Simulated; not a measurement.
# Li2SbAu, r2SCAN: a self-consistent calculation at fixed positions

Program: an electronic-structure code (development build), plane waves with its own PAW datasets. The cell is a known structure type with other elements put in, at an estimated volume. It was generated, and needn't be a real material.

## Input

Lengths are in Å, energies in eV and positions fractional. Keys for the starting density, mixing and convergence are left out.

```yaml
crystal:
  lattice:
    - [0.0, 3.321461, 3.321461]
    - [3.321461, 0.0, 3.321461]
    - [3.321461, 3.321461, 0.0]
  atoms:
    - { symbol: Li, position: [0.25, 0.25, 0.25] }
    - { symbol: Li, position: [0.5, 0.5, 0.5] }
    - { symbol: Sb, position: [0.0, 0.0, 0.0] }
    - { symbol: Au, position: [0.75, 0.75, 0.75] }
kpoints:
  mp_grid: { grid: [5, 5, 5], shift: [0.0, 0.0, 0.0] }
magnetization:
  spin_polarized: false
scf:
  occupations: { method: tetrahedron }
  lower_state_search: "off"
hamiltonian:
  pseudopotentials: { kind: paw }
  xc: r2scan
basis:
  ecutwfc: 500
```

## Result

- Free energy: -20075.1380 eV per cell, -5018.7845 eV per atom (its zero depends on the PAW datasets)
- Valence electrons: 40
- k-points at the start of the run: 10
- Spin: not polarised

Electrons near each atom are the smooth valence density's integral over a sphere (radii in Å: Li 1.40, Sb 1.40, Au 1.40). The spheres may overlap, only waves up to 11 Å⁻¹ are summed, and the values aren't ionic charges.

| Atom | Electrons |
|---|---|
| Li 1 | 2.60 |
| Li 2 | 2.57 |
| Sb 3 | 13.16 |
| Au 4 | 17.85 |

Long-wave Fourier components of the smooth valence density, as its integral over the cell times exp(-iG·r), in electrons:

| h k l | d, Å | Re | Im |
|---|---|---|---|
| 0 0 1 | 3.835 | 8.54 | 12.0 |
| 0 1 0 | 3.835 | 8.54 | 12.0 |
| 1 0 0 | 3.835 | 8.54 | 12.0 |
| 1 1 1 | 3.835 | 8.54 | -12.0 |
| 0 1 1 | 3.321 | -3.11 | 0.00 |
| 1 0 1 | 3.321 | -3.11 | 0.00 |
| 1 1 0 | 3.321 | -3.11 | 0.00 |
| 0 1 -1 | 2.349 | 19.1 | 0.00 |
| 1 0 -1 | 2.349 | 19.1 | 0.00 |
| 1 1 2 | 2.349 | 19.1 | 0.00 |
| 1 2 1 | 2.349 | 19.1 | 0.00 |
| 1 -1 0 | 2.349 | 19.1 | 0.00 |
| 2 1 1 | 2.349 | 19.1 | 0.00 |
| 0 1 2 | 2.003 | 4.34 | -5.54 |

This state isn't known to be the ground state.
